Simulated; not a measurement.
# Bi2Se2Te, r2SCAN: a self-consistent calculation at fixed positions

Program: an electronic-structure code (development build), plane waves with its own PAW datasets. The cell matches entry 9004849 of the Crystallography Open Database, at 0.971 times its volume per atom.

## Input

Lengths are in Å, energies in eV and positions fractional. Keys for the starting density, mixing and convergence are left out.

```yaml
crystal:
  lattice:
    - [4.142666, 0.0, 0.0]
    - [-2.071333, 3.587659, 0.0]
    - [-2.071333, 1.195886, 9.618679]
  atoms:
    - { symbol: Bi, position: [0.39806, 0.60194, 0.19418] }
    - { symbol: Bi, position: [0.60194, 0.39806, 0.80582] }
    - { symbol: Se, position: [0.2116, 0.7884, 0.6348] }
    - { symbol: Se, position: [0.7884, 0.2116, 0.3652] }
    - { symbol: Te, position: [0.0, 0.0, 0.0] }
kpoints:
  mp_grid: { grid: [5, 5, 2], shift: [0.5, 0.5, 0.0] }
magnetization:
  spin_polarized: false
scf:
  occupations: { method: gaussian, width: 0.0472 }
  lower_state_search: "off"
hamiltonian:
  pseudopotentials: { kind: paw }
  xc: r2scan
basis:
  ecutwfc: 500
```

## Result

- Free energy: -42774.2684 eV per cell, -8554.8537 eV per atom (its zero depends on the PAW datasets)
- Energy extrapolated to zero smearing: -42774.2684 eV per cell
- Valence electrons: 78
- k-points at the start of the run: 18
- Spin: not polarised

Electrons near each atom are the smooth valence density's integral over a sphere (radii in Å: Bi 1.40, Se 1.40, Te 1.40). The spheres may overlap, only waves up to 11 Å⁻¹ are summed, and the values aren't ionic charges.

| Atom | Electrons |
|---|---|
| Bi 1 | 12.73 |
| Bi 2 | 12.73 |
| Se 3 | 14.90 |
| Se 4 | 14.90 |
| Te 5 | 14.30 |

Long-wave Fourier components of the smooth valence density, as its integral over the cell times exp(-iG·r), in electrons:

| h k l | d, Å | Re | Im |
|---|---|---|---|
| 0 0 1 | 9.619 | 4.20 | 0.00 |
| 0 0 2 | 4.809 | -7.78 | 0.00 |
| 1 -1 -1 | 3.560 | 1.73 | 0.00 |
| 0 1 0 | 3.560 | 1.73 | 0.00 |
| 1 0 0 | 3.560 | 1.73 | 0.00 |
| 0 1 1 | 3.482 | -5.34 | 0.00 |
| 1 0 -1 | 3.482 | -5.34 | 0.00 |
| 1 -1 0 | 3.482 | -5.34 | 0.00 |
| 1 -1 -2 | 3.212 | 8.86 | 0.00 |
| 0 1 -1 | 3.212 | 8.86 | 0.00 |
| 1 0 1 | 3.212 | 8.86 | 0.00 |
| 0 0 3 | 3.206 | 14.1 | 0.00 |
| 0 1 2 | 3.047 | 46.0 | 0.00 |
| 1 0 -2 | 3.047 | 46.0 | 0.00 |

This state isn't known to be the ground state.
